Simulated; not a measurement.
# Cu2P2Na2O10, r2SCAN: a self-consistent calculation at fixed positions

Program: an electronic-structure code (development build), plane waves with its own PAW datasets. The cell is a known structure type with other elements put in, at an estimated volume. It was generated, and needn't be a real material.

## Input

Lengths are in Å, energies in eV and positions fractional. Keys for the starting density, mixing and convergence are left out.

```yaml
crystal:
  lattice:
    - [6.507252, 0.0, 0.0]
    - [0.0, 8.43533, 0.0]
    - [-3.026506, 0.0, 6.420888]
  atoms:
    - { symbol: Cu, position: [0.7464, 0.2617, 0.0285], spin: 1.0 }
    - { symbol: Cu, position: [0.2536, 0.7617, 0.9715], spin: 1.0 }
    - { symbol: P, position: [0.2495, 0.4344, 0.2487] }
    - { symbol: P, position: [0.7505, 0.9344, 0.7513] }
    - { symbol: Na, position: [0.2473, 0.4129, 0.7167] }
    - { symbol: Na, position: [0.7527, 0.9129, 0.2833] }
    - { symbol: O, position: [0.7486, 0.1793, 0.7472] }
    - { symbol: O, position: [0.2514, 0.6793, 0.2528] }
    - { symbol: O, position: [0.8479, 0.0392, 0.1301] }
    - { symbol: O, position: [0.1521, 0.5392, 0.8699] }
    - { symbol: O, position: [0.0612, 0.3282, 0.0919] }
    - { symbol: O, position: [0.9388, 0.8282, 0.9081] }
    - { symbol: O, position: [0.6439, 0.463, 0.8664] }
    - { symbol: O, position: [0.3561, 0.963, 0.1336] }
    - { symbol: O, position: [0.4282, 0.1793, 0.8994] }
    - { symbol: O, position: [0.5718, 0.6793, 0.1006] }
kpoints:
  mp_grid: { grid: [3, 2, 3], shift: [0.0, 0.5, 0.0] }
magnetization:
  spin_polarized: true
scf:
  occupations: { method: gaussian, width: 0.0247 }
hamiltonian:
  pseudopotentials: { kind: paw }
  xc: r2scan
basis:
  ecutwfc: 500
```

## Result

- Free energy: -23416.2550 eV per cell, -1463.5159 eV per atom (its zero depends on the PAW datasets)
- Energy extrapolated to zero smearing: -23416.2550 eV per cell
- Valence electrons: 126
- k-points at the start of the run: 5
- Spin: collinear
- Total spin moment of the cell: about 10.0 μB

Electrons near each atom are the smooth valence density's integral over a sphere (radii in Å: Cu 1.40, P 1.39, Na 1.40, O 0.95). The spheres may overlap, only waves up to 11 Å⁻¹ are summed, and the values aren't ionic charges. The spin moments are the program's own, from other spheres that don't overlap.

| Atom | Electrons | Spin moment, μB |
|---|---|---|
| Cu 1 | 18.71 | 0.77 |
| Cu 2 | 18.71 | 0.77 |
| P 3 | 5.24 | 0.00 |
| P 4 | 5.24 | 0.00 |
| Na 5 | 8.78 | 0.01 |
| Na 6 | 8.78 | 0.01 |
| O 7 | 5.38 | 0.62 |
| O 8 | 5.38 | 0.62 |
| O 9 | 5.41 | 0.92 |
| O 10 | 5.41 | 0.92 |
| O 11 | 5.78 | 0.00 |
| O 12 | 5.78 | 0.00 |
| O 13 | 5.31 | 1.11 |
| O 14 | 5.31 | 1.11 |
| O 15 | 5.30 | 1.16 |
| O 16 | 5.30 | 1.16 |

Long-wave Fourier components of the smooth valence density, as its integral over the cell times exp(-iG·r), in electrons:

| h k l | d, Å | Re | Im |
|---|---|---|---|
| 0 0 1 | 6.421 | 65.3 | 0.00 |
| 1 0 0 | 5.886 | -0.94 | 0.00 |
| 1 0 -1 | 5.721 | -4.41 | 0.00 |
| 0 1 1 | 5.109 | 9.89 | -12.3 |
| 0 1 -1 | 5.109 | -9.89 | 12.3 |
| 1 1 0 | 4.827 | 28.8 | 21.0 |
| 1 -1 0 | 4.827 | -28.8 | 21.0 |
| 1 1 -1 | 4.735 | 42.4 | -5.11 |
| 1 -1 -1 | 4.735 | -42.4 | -5.11 |
| 0 2 0 | 4.218 | -21.9 | 13.9 |
| 1 0 1 | 3.635 | 5.78 | 0.00 |
| 0 2 1 | 3.525 | -28.8 | 2.46 |
| 0 2 -1 | 3.525 | -28.8 | 2.46 |
| 1 0 -2 | 3.519 | -6.20 | 0.00 |

This state isn't known to be the ground state.
